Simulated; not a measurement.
# MgSn3Ni2Au2Ca2, r2SCAN: a self-consistent calculation at fixed positions

Program: an electronic-structure code (development build), plane waves with its own PAW datasets. The cell is a stack of two films. It was generated, and needn't be a real material.

## Input

Lengths are in Å, energies in eV and positions fractional. Keys for the starting density, mixing and convergence are left out.

```yaml
crystal:
  lattice:
    - [4.440475, -0.003861, -0.000579]
    - [2.216295, 4.541411, -0.000907]
    - [-0.001282, -0.001341, 9.842028]
  atoms:
    - { symbol: Mg, position: [0.926968, 0.61457, 0.036037] }
    - { symbol: Sn, position: [0.584289, 0.283317, 0.181792] }
    - { symbol: Ni, position: [0.921192, 0.609624, 0.255699] }
    - { symbol: Ni, position: [0.251331, 0.947316, 0.106537] }
    - { symbol: Au, position: [0.647324, 0.157745, 0.813925] }
    - { symbol: Au, position: [0.840056, 0.773549, 0.53722] }
    - { symbol: Sn, position: [0.226433, 0.979686, 0.441959] }
    - { symbol: Sn, position: [0.063787, 0.333874, 0.693468] }
    - { symbol: Ca, position: [0.532782, 0.383277, 0.428824] }
    - { symbol: Ca, position: [0.35344, 0.742663, 0.807978] }
kpoints:
  mp_grid: { grid: [5, 4, 2], shift: [0.0, 0.5, 0.5] }
magnetization:
  spin_polarized: false
scf:
  occupations: { method: fermi_dirac, width: 0.0148 }
  lower_state_search: "off"
hamiltonian:
  pseudopotentials: { kind: paw }
  xc: r2scan
basis:
  ecutwfc: 500
```

## Result

- Free energy: -61701.1834 eV per cell, -6170.1183 eV per atom (its zero depends on the PAW datasets)
- Energy extrapolated to zero smearing: -61701.1800 eV per cell
- Valence electrons: 146
- k-points at the start of the run: 20
- Spin: not polarised

Electrons near each atom are the smooth valence density's integral over a sphere (radii in Å: Mg 1.40, Sn 1.40, Ni 1.38, Au 1.40, Ca 1.40). The spheres may overlap, only waves up to 11 Å⁻¹ are summed, and the values aren't ionic charges.

| Atom | Electrons |
|---|---|
| Mg 1 | 9.14 |
| Sn 2 | 12.34 |
| Ni 3 | 17.48 |
| Ni 4 | 17.28 |
| Au 5 | 18.01 |
| Au 6 | 18.16 |
| Sn 7 | 12.55 |
| Sn 8 | 12.57 |
| Ca 9 | 8.89 |
| Ca 10 | 8.65 |

Long-wave Fourier components of the smooth valence density, as its integral over the cell times exp(-iG·r), in electrons:

| h k l | d, Å | Re | Im |
|---|---|---|---|
| 0 0 1 | 9.842 | -4.62 | -9.32 |
| 0 0 2 | 4.921 | -9.97 | -11.1 |
| 0 1 0 | 4.543 | 4.30 | 6.95 |
| 0 1 -1 | 4.125 | -9.97 | -13.2 |
| 0 1 1 | 4.125 | 16.2 | 2.00 |
| 1 0 0 | 3.992 | 10.6 | 6.17 |
| 1 1 0 | 3.987 | -10.7 | 4.65 |
| 1 0 -1 | 3.700 | -3.45 | -0.35 |
| 1 0 1 | 3.699 | -11.8 | -12.6 |
| 1 1 -1 | 3.696 | 14.5 | -7.58 |
| 1 1 1 | 3.695 | 2.60 | 0.19 |
| 0 1 -2 | 3.339 | 8.20 | 21.2 |
| 0 1 2 | 3.338 | 21.0 | 19.7 |
| 0 0 3 | 3.281 | -31.7 | -18.1 |

This state isn't known to be the ground state.
